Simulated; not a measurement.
# Br4DyCs2, PBEsol: a self-consistent calculation at fixed positions

Program: an electronic-structure code (development build), plane waves with its own PAW datasets. The cell is a known structure type with other elements put in, then strained and with its atoms displaced. It was generated, and needn't be a real material.

## Input

Lengths are in Å, energies in eV and positions fractional. Keys for the starting density, mixing and convergence are left out.

```yaml
crystal:
  lattice:
    - [-0.012511, 5.605527, -0.08539]
    - [5.56575, -0.012511, 0.022235]
    - [2.741346, 2.931968, -8.888682]
  atoms:
    - { symbol: Br, position: [0.177818, 0.169384, 0.67754] }
    - { symbol: Br, position: [0.838815, 0.826034, 0.328921] }
    - { symbol: Dy, position: [0.01284, 0.972097, 0.014372] }
    - { symbol: Cs, position: [0.364334, 0.352381, 0.282744] }
    - { symbol: Cs, position: [0.668183, 0.615255, 0.699645] }
    - { symbol: Br, position: [0.966598, 0.507372, 0.998549] }
    - { symbol: Br, position: [0.488225, 0.958953, 0.01456] }
kpoints:
  mp_grid: { grid: [4, 4, 2], shift: [0.0, 0.5, 0.5] }
magnetization:
  spin_polarized: false
scf:
  occupations: { method: fermi_dirac }
  lower_state_search: "off"
hamiltonian:
  pseudopotentials: { kind: paw }
  xc: pbesol
basis:
  ecutwfc: 420
```

## Result

- Free energy: -32623.3553 eV per cell, -4660.4793 eV per atom (its zero depends on the PAW datasets)
- Energy extrapolated to zero smearing: -32622.9433 eV per cell
- Valence electrons: 66
- k-points at the start of the run: 16
- Spin: not polarised

Electrons near each atom are the smooth valence density's integral over a sphere (radii in Å: Br 1.40, Dy 1.40, Cs 1.40). The spheres may overlap, only waves up to 11 Å⁻¹ are summed, and the values aren't ionic charges.

| Atom | Electrons |
|---|---|
| Br 1 | 6.08 |
| Br 2 | 6.11 |
| Dy 3 | 18.04 |
| Cs 4 | 6.68 |
| Cs 5 | 6.68 |
| Br 6 | 6.17 |
| Br 7 | 6.17 |

Long-wave Fourier components of the smooth valence density, as its integral over the cell times exp(-iG·r), in electrons:

| h k l | d, Å | Re | Im |
|---|---|---|---|
| 0 0 1 | 8.854 | 21.5 | -2.29 |
| 1 0 1 | 5.390 | 14.7 | -1.65 |
| 0 1 0 | 5.322 | 13.3 | 3.79 |
| 0 1 1 | 5.298 | 16.4 | 1.49 |
| 1 0 0 | 5.296 | 14.9 | -0.22 |
| 0 0 2 | 4.427 | 10.3 | -4.41 |
| 1 0 2 | 4.127 | 14.5 | -1.56 |
| 0 1 -1 | 4.065 | 13.9 | 5.84 |
| 0 1 2 | 4.034 | 15.2 | 2.51 |
| 1 0 -1 | 4.003 | 14.9 | -0.80 |
| 1 -1 0 | 3.957 | 23.7 | -6.56 |
| 1 1 1 | 3.940 | 24.3 | -1.68 |
| 1 -1 1 | 3.650 | 1.21 | -4.40 |
| 1 1 2 | 3.621 | 1.25 | -2.56 |

This state isn't known to be the ground state.
